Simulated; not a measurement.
# YbBi2Mg2, PBE: a self-consistent calculation at fixed positions

Program: an electronic-structure code (development build), plane waves with its own PAW datasets. The cell is strained, with displaced atoms. It was generated, and needn't be a real material.

## Input

Lengths are in Å, energies in eV and positions fractional. Keys for the starting density, mixing and convergence are left out.

```yaml
crystal:
  lattice:
    - [2.370962, 4.146155, 0.051793]
    - [-2.391668, 4.158109, -0.016732]
    - [0.110859, 0.032747, 7.704166]
  atoms:
    - { symbol: Yb, position: [0.985041, 0.09824, 0.980661] }
    - { symbol: Bi, position: [0.635756, 0.706003, 0.229614] }
    - { symbol: Bi, position: [0.38647, 0.280251, 0.703379] }
    - { symbol: Mg, position: [0.659636, 0.725508, 0.60306] }
    - { symbol: Mg, position: [0.290113, 0.41747, 0.348919] }
kpoints:
  mp_grid: { grid: [5, 4, 3], shift: [0.0, 0.5, 0.5] }
magnetization:
  spin_polarized: false
scf:
  occupations: { method: fermi_dirac }
  lower_state_search: "off"
hamiltonian:
  pseudopotentials: { kind: paw }
  xc: pbe
basis:
  ecutwfc: 420
```

## Result

- Free energy: -42437.1664 eV per cell, -8487.4333 eV per atom (its zero depends on the PAW datasets)
- Energy extrapolated to zero smearing: -42437.1351 eV per cell
- Valence electrons: 74
- k-points at the start of the run: 30
- Spin: not polarised

Electrons near each atom are the smooth valence density's integral over a sphere (radii in Å: Yb 1.40, Bi 1.40, Mg 1.40). The spheres may overlap, only waves up to 11 Å⁻¹ are summed, and the values aren't ionic charges.

| Atom | Electrons |
|---|---|
| Yb 1 | 21.97 |
| Bi 2 | 13.07 |
| Bi 3 | 13.13 |
| Mg 4 | 9.07 |
| Mg 5 | 8.93 |

Long-wave Fourier components of the smooth valence density, as its integral over the cell times exp(-iG·r), in electrons:

| h k l | d, Å | Re | Im |
|---|---|---|---|
| 0 0 1 | 7.702 | 7.14 | 0.30 |
| 1 1 0 | 4.152 | -2.58 | -6.87 |
| 0 1 0 | 4.140 | 2.56 | -7.41 |
| 1 0 0 | 4.121 | -2.14 | 1.84 |
| 0 0 2 | 3.851 | -0.34 | -3.72 |
| 1 0 1 | 3.679 | 26.9 | 4.19 |
| 0 1 -1 | 3.678 | 7.81 | -17.8 |
| 1 1 1 | 3.668 | 16.3 | -12.1 |
| 1 1 -1 | 3.642 | 27.8 | -13.4 |
| 0 1 1 | 3.615 | 31.2 | -3.00 |
| 1 0 -1 | 3.590 | 20.5 | 2.98 |
| 1 0 2 | 2.856 | 34.7 | 14.0 |
| 0 1 -2 | 2.849 | 7.63 | -6.62 |
| 1 1 2 | 2.836 | 12.8 | -0.79 |

This state isn't known to be the ground state.
